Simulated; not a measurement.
# Ag2Cl2N2H6, PBE: a self-consistent calculation at fixed positions

Program: an electronic-structure code (development build), plane waves with its own PAW datasets. The cell is a known structure type with other elements put in, then strained and with its atoms displaced. It was generated, and needn't be a real material.

## Input

Lengths are in Å, energies in eV and positions fractional. Keys for the starting density, mixing and convergence are left out.

```yaml
crystal:
  lattice:
    - [4.16253, -0.037193, 0.122322]
    - [-0.052093, 5.798323, 0.020519]
    - [-0.686279, 0.03128, 6.564167]
  atoms:
    - { symbol: Ag, position: [0.66612, 0.245808, 0.030549] }
    - { symbol: Ag, position: [0.323975, 0.755603, 0.968755] }
    - { symbol: Cl, position: [0.045261, 0.249408, 0.764568] }
    - { symbol: Cl, position: [0.947332, 0.743311, 0.225259] }
    - { symbol: "N", position: [0.448915, 0.249248, 0.308867] }
    - { symbol: "N", position: [0.528088, 0.741695, 0.68233] }
    - { symbol: H, position: [0.640562, 0.252856, 0.442076] }
    - { symbol: H, position: [0.370186, 0.751756, 0.561068] }
    - { symbol: H, position: [0.331111, 0.402057, 0.316031] }
    - { symbol: H, position: [0.66136, 0.890187, 0.680118] }
    - { symbol: H, position: [0.657984, 0.608854, 0.686778] }
    - { symbol: H, position: [0.335084, 0.097046, 0.315178] }
kpoints:
  mp_grid: { grid: [4, 3, 3], shift: [0.0, 0.5, 0.5] }
magnetization:
  spin_polarized: false
scf:
  occupations: { method: fermi_dirac }
  lower_state_search: "off"
hamiltonian:
  pseudopotentials: { kind: paw }
  xc: pbe
basis:
  ecutwfc: 420
```

## Result

- Free energy: -18207.6985 eV per cell, -1517.3082 eV per atom (its zero depends on the PAW datasets)
- Energy extrapolated to zero smearing: -18207.6985 eV per cell
- Valence electrons: 68
- k-points at the start of the run: 19
- Spin: not polarised

Electrons near each atom are the smooth valence density's integral over a sphere (radii in Å: Ag 1.40, Cl 1.28, N 1.02, H 0.66). The spheres may overlap, only waves up to 11 Å⁻¹ are summed, and the values aren't ionic charges.

| Atom | Electrons |
|---|---|
| Ag 1 | 18.05 |
| Ag 2 | 18.06 |
| Cl 3 | 6.19 |
| Cl 4 | 6.21 |
| N 5 | 5.40 |
| N 6 | 5.59 |
| H 7 | 0.75 |
| H 8 | 0.99 |
| H 9 | 0.93 |
| H 10 | 0.96 |
| H 11 | 1.09 |
| H 12 | 0.99 |

Long-wave Fourier components of the smooth valence density, as its integral over the cell times exp(-iG·r), in electrons:

| h k l | d, Å | Re | Im |
|---|---|---|---|
| 0 0 1 | 6.581 | 28.9 | 0.05 |
| 0 1 0 | 5.798 | 0.58 | 0.07 |
| 0 1 1 | 4.367 | -4.75 | 0.09 |
| 0 1 -1 | 4.333 | 6.70 | 0.02 |
| 1 0 0 | 4.152 | -15.3 | -0.80 |
| 1 0 -1 | 3.636 | -12.2 | -0.24 |
| 1 -1 0 | 3.404 | -19.8 | -0.66 |
| 1 0 1 | 3.399 | -3.85 | -0.10 |
| 1 1 0 | 3.349 | 18.9 | 0.22 |
| 0 0 2 | 3.291 | 11.3 | -0.74 |
| 1 -1 -1 | 3.108 | -6.37 | -0.96 |
| 1 1 -1 | 3.054 | 5.25 | 0.04 |
| 1 -1 1 | 2.945 | -37.8 | -1.60 |
| 1 1 1 | 2.920 | 36.8 | 2.04 |

This state isn't known to be the ground state.
